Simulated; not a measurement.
# SLu, PBE: a self-consistent calculation at fixed positions

Program: an electronic-structure code (development build), plane waves with its own PAW datasets. The cell is a known structure type with other elements put in, at an estimated volume. It was generated, and needn't be a real material.

## Input

Lengths are in Å, energies in eV and positions fractional. Keys for the starting density, mixing and convergence are left out.

```yaml
crystal:
  lattice:
    - [0.0, 2.733243, 2.733243]
    - [2.733243, 0.0, 2.733243]
    - [2.733243, 2.733243, 0.0]
  atoms:
    - { symbol: S, position: [0.5, 0.5, 0.5] }
    - { symbol: Lu, position: [0.0, 0.0, 0.0] }
kpoints:
  mp_grid: { grid: [6, 6, 6], shift: [0.0, 0.0, 0.0] }
magnetization:
  spin_polarized: false
scf:
  occupations: { method: fermi_dirac }
  lower_state_search: "off"
hamiltonian:
  pseudopotentials: { kind: paw }
  xc: pbe
basis:
  ecutwfc: 420
```

## Result

- Free energy: -15638.1239 eV per cell, -7819.0620 eV per atom (its zero depends on the PAW datasets)
- Energy extrapolated to zero smearing: -15638.1154 eV per cell
- Valence electrons: 31
- k-points at the start of the run: 16
- Spin: not polarised

Electrons near each atom are the smooth valence density's integral over a sphere (radii in Å: S 1.32, Lu 1.40). The spheres may overlap, only waves up to 11 Å⁻¹ are summed, and the values aren't ionic charges.

| Atom | Electrons |
|---|---|
| S 1 | 5.52 |
| Lu 2 | 22.95 |

Long-wave Fourier components of the smooth valence density, as its integral over the cell times exp(-iG·r), in electrons:

| h k l | d, Å | Re | Im |
|---|---|---|---|
| 0 0 1 | 3.156 | 14.8 | 0.00 |
| 0 1 0 | 3.156 | 14.8 | 0.00 |
| 1 0 0 | 3.156 | 14.8 | 0.00 |
| 1 1 1 | 3.156 | 14.8 | 0.00 |
| 0 1 1 | 2.733 | 18.4 | 0.00 |
| 1 0 1 | 2.733 | 18.4 | 0.00 |
| 1 1 0 | 2.733 | 18.4 | 0.00 |
| 0 1 -1 | 1.933 | 12.8 | 0.00 |
| 1 0 -1 | 1.933 | 12.8 | 0.00 |
| 1 1 2 | 1.933 | 12.8 | 0.00 |
| 1 -1 0 | 1.933 | 12.8 | 0.00 |
| 1 2 1 | 1.933 | 12.8 | 0.00 |
| 2 1 1 | 1.933 | 12.8 | 0.00 |
| 0 1 2 | 1.648 | 9.79 | 0.00 |

This state isn't known to be the ground state.
